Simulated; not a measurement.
# LiC4H12, PBE: a self-consistent calculation at fixed positions

Program: an electronic-structure code (development build), plane waves with its own PAW datasets. The system is an isolated atom, molecule or cluster in a periodic box.

## Input

Lengths are in Å, energies in eV and positions fractional. Keys for the starting density, mixing and convergence are left out.

```yaml
crystal:
  lattice:
    - [14.396791, 0.0, 0.0]
    - [0.0, 16.125614, 0.0]
    - [0.0, 0.0, 16.164862]
  atoms:
    - { symbol: Li, position: [0.49834659, 0.498758323, 0.502167011] }
    - { symbol: C, position: [0.558242686, 0.611052864, 0.502251209] }
    - { symbol: H, position: [0.50827626, 0.660266027, 0.47942549] }
    - { symbol: H, position: [0.573247961, 0.622894107, 0.566918103] }
    - { symbol: H, position: [0.619469448, 0.611026056, 0.474308182] }
    - { symbol: C, position: [0.545844752, 0.48358636, 0.391536629] }
    - { symbol: H, position: [0.502464185, 0.508259859, 0.338909104] }
    - { symbol: H, position: [0.61518404, 0.516052356, 0.381336997] }
    - { symbol: H, position: [0.563933248, 0.418013479, 0.380704619] }
    - { symbol: C, position: [0.45033602, 0.382758304, 0.496467716] }
    - { symbol: H, position: [0.380530552, 0.388867072, 0.476179301] }
    - { symbol: H, position: [0.489001747, 0.339733973, 0.460434035] }
    - { symbol: H, position: [0.43813466, 0.3477357, 0.561226869] }
    - { symbol: C, position: [0.465403277, 0.512818247, 0.621232975] }
    - { symbol: H, position: [0.392831246, 0.538606016, 0.613124693] }
    - { symbol: H, position: [0.45075238, 0.457712071, 0.650250765] }
    - { symbol: H, position: [0.503768688, 0.549740721, 0.661090896] }
kpoints:
  mp_grid: { grid: [1, 1, 1], shift: [0.0, 0.0, 0.0] }
magnetization:
  spin_polarized: true
scf:
  occupations: { method: fermi_dirac }
hamiltonian:
  pseudopotentials: { kind: paw }
  xc: pbe
basis:
  ecutwfc: 420
```

## Result

- Free energy: -1394.0811 eV per cell, -82.0048 eV per atom (its zero depends on the PAW datasets)
- Energy extrapolated to zero smearing: -1394.0129 eV per cell
- Valence electrons: 31
- k-points at the start of the run: 1
- Spin: collinear
- Total spin moment of the cell: about -0.2 μB

Electrons near each atom are the smooth valence density's integral over a sphere (radii in Å: Li 1.40, C 1.06, H 0.66). The spheres may overlap, only waves up to 11 Å⁻¹ are summed, and the values aren't ionic charges. The spin moments are the program's own, from other spheres that don't overlap.

| Atom | Electrons | Spin moment, μB |
|---|---|---|
| Li 1 | 3.67 | 0.00 |
| C 2 | 4.32 | -0.06 |
| H 3 | 0.81 | 0.00 |
| H 4 | 0.88 | 0.00 |
| H 5 | 1.01 | 0.00 |
| C 6 | 4.18 | 0.05 |
| H 7 | 0.82 | 0.00 |
| H 8 | 0.82 | 0.00 |
| H 9 | 0.86 | 0.00 |
| C 10 | 4.21 | -0.07 |
| H 11 | 0.90 | 0.00 |
| H 12 | 0.90 | 0.00 |
| H 13 | 0.75 | 0.00 |
| C 14 | 4.36 | 0.07 |
| H 15 | 0.82 | 0.00 |
| H 16 | 0.96 | 0.00 |
| H 17 | 0.94 | 0.00 |

Long-wave Fourier components of the smooth valence density, as its integral over the cell times exp(-iG·r), in electrons:

| h k l | d, Å | Re | Im |
|---|---|---|---|
| 0 0 1 | 16.165 | -26.2 | 0.45 |
| 0 1 0 | 16.126 | -26.2 | -0.42 |
| 1 0 0 | 14.397 | -28.4 | 0.66 |
| 0 1 1 | 11.416 | 20.6 | -0.02 |
| 0 1 -1 | 11.416 | 22.7 | 0.83 |
| 1 0 1 | 10.751 | 26.4 | -1.13 |
| 1 0 -1 | 10.751 | 21.4 | -0.07 |
| 1 1 0 | 10.739 | 21.1 | -0.17 |
| 1 -1 0 | 10.739 | 26.8 | -1.12 |
| 1 1 1 | 8.945 | -18.4 | 0.51 |
| 1 1 -1 | 8.945 | -15.6 | -0.23 |
| 1 -1 1 | 8.945 | -26.0 | 1.69 |
| 1 -1 -1 | 8.945 | -19.3 | 0.40 |
| 0 0 2 | 8.082 | 15.1 | -0.15 |

This state isn't known to be the ground state.
